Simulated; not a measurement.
# SbS4Cu3, r2SCANh: a self-consistent calculation at fixed positions

Program: an electronic-structure code (development build), plane waves with its own PAW datasets. The cell is strained, with displaced atoms. It was generated, and needn't be a real material.

## Input

Lengths are in Å, energies in eV and positions fractional. Keys for the starting density, mixing and convergence are left out.

```yaml
crystal:
  lattice:
    - [0.071612, 5.492005, -0.063305]
    - [5.497376, 0.071612, 0.03154]
    - [2.752954, 2.845114, -5.53917]
  atoms:
    - { symbol: Sb, position: [0.048918, 0.006804, 0.988628] }
    - { symbol: S, position: [0.388143, 0.3907, 0.713526] }
    - { symbol: S, position: [0.615329, 0.121082, 0.254218] }
    - { symbol: S, position: [0.891944, 0.888477, 0.753008] }
    - { symbol: S, position: [0.140286, 0.594409, 0.25697] }
    - { symbol: Cu, position: [0.768054, 0.247913, 0.4943] }
    - { symbol: Cu, position: [0.214717, 0.730305, 0.524137] }
    - { symbol: Cu, position: [0.498992, 0.508095, 0.986575] }
kpoints:
  mp_grid: { grid: [2, 2, 2], shift: [0, 0, 0] }
magnetization:
  spin_polarized: false
scf:
  occupations: { method: cold, width: 0.0657 }
hamiltonian:
  pseudopotentials: { kind: paw }
  xc: r2scanh
basis:
  ecutwfc: 500
```

## Result

The hybrid ran on the mesh above. Its free energy and density were then corrected to a 4×4×3 mesh, by adding the change that an r2SCAN run showed between the two meshes.

- Free energy: -30014.9384 eV per cell, -3751.8673 eV per atom (its zero depends on the PAW datasets)
- Valence electrons: 96
- k-points at the start of the run: 8
- Spin: not polarised

Electrons near each atom are the smooth valence density's integral over a sphere (radii in Å: Sb 1.40, S 1.32, Cu 1.40). The spheres may overlap, only waves up to 11 Å⁻¹ are summed, and the values aren't ionic charges.

| Atom | Electrons |
|---|---|
| Sb 1 | 13.13 |
| S 2 | 5.48 |
| S 3 | 5.29 |
| S 4 | 5.46 |
| S 5 | 5.41 |
| Cu 6 | 18.60 |
| Cu 7 | 18.67 |
| Cu 8 | 18.49 |

Long-wave Fourier components of the smooth valence density, as the integral over the cell of the density times exp(-iG·r), in electrons:

| h k l | d, Å | Re | Im |
|---|---|---|---|
| 0 0 1 | 5.522 | -6.27 | 4.19 |
| 1 0 1 | 4.962 | -7.69 | -2.78 |
| 0 1 0 | 4.944 | -7.64 | -0.30 |
| 0 1 1 | 4.897 | -6.39 | 0.93 |
| 1 0 0 | 4.871 | -0.62 | -3.83 |
| 1 1 1 | 3.936 | -5.71 | -3.29 |
| 1 -1 0 | 3.834 | -5.77 | -0.44 |
| 1 1 2 | 3.217 | 54.2 | -11.3 |
| 1 1 0 | 3.193 | 53.2 | 11.2 |
| 1 -1 1 | 3.186 | 54.0 | 9.52 |
| 1 -1 -1 | 3.114 | 51.3 | -13.0 |
| 1 0 2 | 3.091 | -7.13 | -2.78 |
| 0 1 -1 | 3.075 | -0.60 | 1.61 |
| 0 1 2 | 3.042 | -2.75 | 0.04 |

This state isn't known to be the ground state.
